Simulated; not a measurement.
# I16Ni8, r2SCAN: a self-consistent calculation at fixed positions

Program: an electronic-structure code (development build), plane waves with its own PAW datasets. The cell is a crystal's, with a point defect. It was generated, and needn't be a real material.

## Input

Lengths are in Å, energies in eV and positions fractional. Keys for the starting density, mixing and convergence are left out.

```yaml
crystal:
  lattice:
    - [5.642657, 3.443552, -0.037384]
    - [-3.62402, 6.648512, -0.083782]
    - [-3.685318, 2.018093, 12.999603]
  atoms:
    - { symbol: I, position: [0.993616, 0.008001, 0.989773] }
    - { symbol: Ni, position: [0.98649, 0.006616, 0.505107] }
    - { symbol: Ni, position: [0.018467, 0.512232, 0.005632] }
    - { symbol: Ni, position: [0.00965, 0.498822, 0.500624] }
    - { symbol: Ni, position: [0.49237, 0.742643, 0.993742] }
    - { symbol: Ni, position: [0.510195, 0.732104, 0.485649] }
    - { symbol: Ni, position: [0.492095, 0.237774, 0.991119] }
    - { symbol: Ni, position: [0.512761, 0.241275, 0.507935] }
    - { symbol: I, position: [0.136382, 0.317634, 0.384522] }
    - { symbol: I, position: [0.113345, 0.30115, 0.882189] }
    - { symbol: I, position: [0.138013, 0.814419, 0.387553] }
    - { symbol: I, position: [0.12757, 0.795055, 0.882585] }
    - { symbol: I, position: [0.649772, 0.044067, 0.388002] }
    - { symbol: I, position: [0.603456, 0.059088, 0.860897] }
    - { symbol: I, position: [0.608899, 0.565842, 0.378623] }
    - { symbol: I, position: [0.637074, 0.552035, 0.869206] }
    - { symbol: I, position: [0.369644, 0.44879, 0.122615] }
    - { symbol: I, position: [0.400044, 0.425489, 0.632119] }
    - { symbol: I, position: [0.389273, 0.941971, 0.120174] }
    - { symbol: I, position: [0.34983, 0.936686, 0.622889] }
    - { symbol: Ni, position: [0.902955, 0.175553, 0.136505] }
    - { symbol: I, position: [0.879736, 0.202279, 0.616821] }
    - { symbol: I, position: [0.865863, 0.698833, 0.120169] }
    - { symbol: I, position: [0.891876, 0.673091, 0.625341] }
kpoints:
  mp_grid: { grid: [3, 3, 2], shift: [0.0, 0.0, 0.5] }
magnetization:
  spin_polarized: false
scf:
  occupations: { method: fermi_dirac }
  lower_state_search: "off"
hamiltonian:
  pseudopotentials: { kind: paw }
  xc: r2scan
basis:
  ecutwfc: 500
```

## Result

- Free energy: -167202.9037 eV per cell, -6966.7877 eV per atom (its zero depends on the PAW datasets)
- Energy extrapolated to zero smearing: -167202.3669 eV per cell
- Valence electrons: 416
- k-points at the start of the run: 9
- Spin: not polarised

Electrons near each atom are the smooth valence density's integral over a sphere (radii in Å: I 1.40, Ni 1.38). The spheres may overlap, only waves up to 11 Å⁻¹ are summed, and the values aren't ionic charges.

| Atom | Electrons |
|---|---|
| I 1 | 15.26 |
| Ni 2 | 17.58 |
| Ni 3 | 17.47 |
| Ni 4 | 17.45 |
| Ni 5 | 17.42 |
| Ni 6 | 17.61 |
| Ni 7 | 17.31 |
| Ni 8 | 17.41 |
| I 9 | 15.12 |
| I 10 | 15.17 |
| I 11 | 15.12 |
| I 12 | 15.25 |
| I 13 | 15.16 |
| I 14 | 15.12 |
| I 15 | 15.17 |
| I 16 | 15.07 |
| I 17 | 15.11 |
| I 18 | 15.09 |
| I 19 | 15.13 |
| I 20 | 15.10 |
| Ni 21 | 16.97 |
| I 22 | 15.17 |
| I 23 | 15.14 |
| I 24 | 15.10 |

Long-wave Fourier components of the smooth valence density, as its integral over the cell times exp(-iG·r), in electrons:

| h k l | d, Å | Re | Im |
|---|---|---|---|
| 0 0 1 | 13.026 | -3.88 | 4.18 |
| 0 1 0 | 7.304 | -2.26 | -0.74 |
| 0 1 1 | 7.221 | 4.54 | 1.06 |
| 0 0 2 | 6.513 | 138 | 1.54 |
| 1 0 0 | 6.499 | 0.57 | -2.42 |
| 1 0 -1 | 6.275 | -1.43 | -3.75 |
| 0 1 -1 | 5.764 | -4.65 | 4.16 |
| 0 1 2 | 5.643 | -9.02 | 3.03 |
| 1 0 1 | 5.444 | -1.23 | -8.64 |
| 1 1 0 | 5.094 | 1.32 | -0.52 |
| 1 0 -2 | 5.070 | 2.04 | 4.42 |
| 1 -1 -1 | 4.846 | -19.0 | 6.29 |
| 1 1 1 | 4.815 | -10.6 | -0.45 |
| 1 1 -1 | 4.677 | -6.03 | 0.97 |

This state isn't known to be the ground state.
